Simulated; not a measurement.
# La2Fe2As2O2, r2SCAN: a self-consistent calculation at fixed positions

Program: an electronic-structure code (development build), plane waves with its own PAW datasets. The cell matches entry 4107570 of the Crystallography Open Database, at 1.020 times its volume per atom.

## Input

Lengths are in Å, energies in eV and positions fractional. Keys for the starting density, mixing and convergence are left out.

```yaml
crystal:
  lattice:
    - [4.06160465, 0.0, 0.0]
    - [0.0, 4.06160465, 0.0]
    - [0.0, 0.0, 8.79781334]
  atoms:
    - { symbol: La, position: [0.25, 0.25, 0.14154] }
    - { symbol: La, position: [0.75, 0.75, 0.85846] }
    - { symbol: Fe, position: [0.75, 0.25, 0.5], spin: 4.0 }
    - { symbol: Fe, position: [0.25, 0.75, 0.5], spin: -4.0 }
    - { symbol: As, position: [0.25, 0.25, 0.6512] }
    - { symbol: As, position: [0.75, 0.75, 0.3488] }
    - { symbol: O, position: [0.75, 0.25, 0.0] }
    - { symbol: O, position: [0.25, 0.75, 0.0] }
kpoints:
  mp_grid: { grid: [5, 5, 2], shift: [0.0, 0.0, 0.0] }
magnetization:
  spin_polarized: true
scf:
  occupations: { method: fermi_dirac }
hamiltonian:
  pseudopotentials: { kind: paw }
  xc: r2scan
basis:
  ecutwfc: 500
```

## Result

- Free energy: -32377.9245 eV per cell, -4047.2406 eV per atom (its zero depends on the PAW datasets)
- Energy extrapolated to zero smearing: -32377.8721 eV per cell
- Valence electrons: 96
- k-points at the start of the run: 12
- Spin: collinear
- Total spin moment of the cell: about 0.0 μB

Electrons near each atom are the smooth valence density's integral over a sphere (radii in Å: La 1.40, Fe 1.40, As 1.40, O 0.95). The spheres may overlap, only waves up to 11 Å⁻¹ are summed, and the values aren't ionic charges. The spin moments are the program's own, from other spheres that don't overlap.

| Atom | Electrons | Spin moment, μB |
|---|---|---|
| La 1 | 8.24 | 0.00 |
| La 2 | 8.24 | 0.00 |
| Fe 3 | 15.62 | 2.75 |
| Fe 4 | 15.62 | -2.75 |
| As 5 | 14.38 | 0.00 |
| As 6 | 14.38 | 0.00 |
| O 7 | 5.75 | -0.01 |
| O 8 | 5.75 | 0.01 |

Long-wave Fourier components of the smooth valence density, as its integral over the cell times exp(-iG·r), in electrons:

| h k l | d, Å | Re | Im |
|---|---|---|---|
| 0 0 1 | 8.798 | -23.3 | 0.00 |
| 0 0 2 | 4.399 | 27.1 | 0.00 |
| 0 1 1 | 3.688 | 10.2 | 0.00 |
| 0 1 -1 | 3.688 | -10.2 | 0.00 |
| 1 0 1 | 3.688 | 10.2 | 0.00 |
| 1 0 -1 | 3.688 | -10.2 | 0.00 |
| 0 1 2 | 2.984 | -26.8 | 0.00 |
| 0 1 -2 | 2.984 | 26.8 | 0.00 |
| 1 0 2 | 2.984 | -26.8 | 0.00 |
| 1 0 -2 | 2.984 | 26.8 | 0.00 |
| 0 0 3 | 2.933 | -1.25 | 0.00 |
| 1 1 0 | 2.872 | 4.05 | 0.00 |
| 1 -1 0 | 2.872 | -4.05 | 0.00 |
| 1 1 1 | 2.730 | -6.24 | 0.00 |

This state isn't known to be the ground state.
